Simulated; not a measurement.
# Cl2O12N2, PBE: a self-consistent calculation at fixed positions

Program: an electronic-structure code (development build), plane waves with its own PAW datasets. The cell is disordered. It was generated, and needn't be a real material.

## Input

Lengths are in Å, energies in eV and positions fractional. Keys for the starting density, mixing and convergence are left out.

```yaml
crystal:
  lattice:
    - [7.615859, 0.885454, -0.360335]
    - [0.185119, 5.453853, -0.350463]
    - [-0.639231, -0.123934, 5.886506]
  atoms:
    - { symbol: Cl, position: [0.11674, 0.316994, 0.608357] }
    - { symbol: Cl, position: [0.761295, 0.520902, 0.753461] }
    - { symbol: O, position: [0.646344, 0.311235, 0.085959] }
    - { symbol: O, position: [0.241309, 0.414673, 0.226708] }
    - { symbol: O, position: [0.330783, 0.801694, 0.392005] }
    - { symbol: O, position: [0.751101, 0.995648, 0.647796] }
    - { symbol: "N", position: [0.454248, 0.002622, 0.113907] }
    - { symbol: "N", position: [0.059947, 0.82957, 0.605669] }
    - { symbol: O, position: [0.209887, 0.759386, 0.993748] }
    - { symbol: O, position: [0.446094, 0.060509, 0.710908] }
    - { symbol: O, position: [0.401394, 0.566897, 0.726027] }
    - { symbol: O, position: [0.850972, 0.998496, 0.283951] }
    - { symbol: O, position: [0.648466, 0.684658, 0.331247] }
    - { symbol: O, position: [0.029071, 0.152383, 0.043777] }
    - { symbol: O, position: [0.531318, 0.297139, 0.435987] }
    - { symbol: O, position: [0.92807, 0.563646, 0.191213] }
kpoints:
  mp_grid: { grid: [3, 4, 3], shift: [0.0, 0.0, 0.0] }
magnetization:
  spin_polarized: false
scf:
  occupations: { method: fermi_dirac }
  lower_state_search: "off"
hamiltonian:
  pseudopotentials: { kind: paw }
  xc: pbe
basis:
  ecutwfc: 420
```

## Result

- Free energy: -9660.8064 eV per cell, -603.8004 eV per atom (its zero depends on the PAW datasets)
- Energy extrapolated to zero smearing: -9660.3962 eV per cell
- Valence electrons: 96
- k-points at the start of the run: 19
- Spin: not polarised

Electrons near each atom are the smooth valence density's integral over a sphere (radii in Å: Cl 1.28, O 0.95, N 1.02). The spheres may overlap, only waves up to 11 Å⁻¹ are summed, and the values aren't ionic charges.

| Atom | Electrons |
|---|---|
| Cl 1 | 5.74 |
| Cl 2 | 5.72 |
| O 3 | 5.03 |
| O 4 | 5.02 |
| O 5 | 5.02 |
| O 6 | 5.04 |
| N 7 | 3.87 |
| N 8 | 3.90 |
| O 9 | 5.03 |
| O 10 | 5.03 |
| O 11 | 5.03 |
| O 12 | 5.01 |
| O 13 | 5.02 |
| O 14 | 5.03 |
| O 15 | 5.02 |
| O 16 | 5.03 |

Long-wave Fourier components of the smooth valence density, as its integral over the cell times exp(-iG·r), in electrons:

| h k l | d, Å | Re | Im |
|---|---|---|---|
| 1 0 0 | 7.507 | -4.39 | -0.40 |
| 0 0 1 | 5.837 | -4.75 | -6.05 |
| 0 1 0 | 5.393 | -0.77 | -0.06 |
| 1 0 -1 | 4.970 | 3.70 | 0.62 |
| 1 1 0 | 4.703 | 3.90 | 2.97 |
| 1 0 1 | 4.315 | 7.77 | -4.30 |
| 1 -1 0 | 4.115 | -3.67 | 0.32 |
| 0 1 -1 | 4.098 | -1.83 | -5.27 |
| 1 1 -1 | 3.961 | 2.17 | -7.29 |
| 0 1 1 | 3.837 | -1.10 | -1.29 |
| 2 0 0 | 3.753 | -1.35 | 0.21 |
| 1 1 1 | 3.422 | 3.77 | -4.27 |
| 1 -1 -1 | 3.410 | -8.01 | -3.17 |
| 2 0 -1 | 3.388 | -0.02 | -2.46 |

This state isn't known to be the ground state.
